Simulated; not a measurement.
# Ge6Ta3, PBE: a self-consistent calculation at fixed positions

Program: an electronic-structure code (development build), plane waves with its own PAW datasets. The cell is disordered. It was generated, and needn't be a real material.

## Input

Lengths are in Å, energies in eV and positions fractional. Keys for the starting density, mixing and convergence are left out.

```yaml
crystal:
  lattice:
    - [5.36816, 0.345127, 1.239148]
    - [0.191827, 4.71406, 0.381452]
    - [0.667177, -1.655531, 5.67158]
  atoms:
    - { symbol: Ge, position: [0.470501, 0.579636, 0.266154] }
    - { symbol: Ge, position: [0.268059, 0.241452, 0.934375] }
    - { symbol: Ge, position: [0.608336, 0.902961, 0.525518] }
    - { symbol: Ge, position: [0.892509, 0.393883, 0.271873] }
    - { symbol: Ge, position: [0.250245, 0.465719, 0.625952] }
    - { symbol: Ge, position: [0.142292, 0.74411, 0.128048] }
    - { symbol: Ta, position: [0.084376, 0.976986, 0.5817] }
    - { symbol: Ta, position: [0.622752, 0.016786, 0.091858] }
    - { symbol: Ta, position: [0.665519, 0.477537, 0.742143] }
kpoints:
  mp_grid: { grid: [4, 4, 4], shift: [0.5, 0.5, 0.5] }
magnetization:
  spin_polarized: false
scf:
  occupations: { method: fermi_dirac }
  lower_state_search: "off"
hamiltonian:
  pseudopotentials: { kind: paw }
  xc: pbe
basis:
  ecutwfc: 420
```

## Result

- Free energy: -55559.6558 eV per cell, -6173.2951 eV per atom (its zero depends on the PAW datasets)
- Energy extrapolated to zero smearing: -55559.5610 eV per cell
- Valence electrons: 123
- k-points at the start of the run: 32
- Spin: not polarised

Electrons near each atom are the smooth valence density's integral over a sphere (radii in Å: Ge 1.40, Ta 1.40). The spheres may overlap, only waves up to 11 Å⁻¹ are summed, and the values aren't ionic charges.

| Atom | Electrons |
|---|---|
| Ge 1 | 13.86 |
| Ge 2 | 13.64 |
| Ge 3 | 13.45 |
| Ge 4 | 13.42 |
| Ge 5 | 13.56 |
| Ge 6 | 13.41 |
| Ta 7 | 11.43 |
| Ta 8 | 11.30 |
| Ta 9 | 11.38 |

Long-wave Fourier components of the smooth valence density, as its integral over the cell times exp(-iG·r), in electrons:

| h k l | d, Å | Re | Im |
|---|---|---|---|
| 0 0 1 | 5.487 | -4.78 | -7.72 |
| 1 0 0 | 5.157 | -9.30 | -9.92 |
| 1 0 1 | 4.617 | 8.18 | -9.32 |
| 0 1 0 | 4.555 | -11.6 | 1.57 |
| 0 1 -1 | 4.025 | -10.5 | -12.0 |
| 1 1 0 | 3.796 | -0.30 | 1.93 |
| 1 -1 1 | 3.300 | 0.87 | 6.97 |
| 1 0 -1 | 3.249 | -5.80 | -5.43 |
| 1 1 1 | 3.188 | -8.48 | -3.49 |
| 0 1 1 | 3.145 | 11.6 | -3.36 |
| 1 -1 0 | 3.128 | 1.58 | 11.4 |
| 1 1 -1 | 3.059 | 3.01 | 15.7 |
| 1 0 2 | 2.855 | -9.26 | -13.9 |
| 0 0 2 | 2.744 | -3.76 | -21.1 |

This state isn't known to be the ground state.
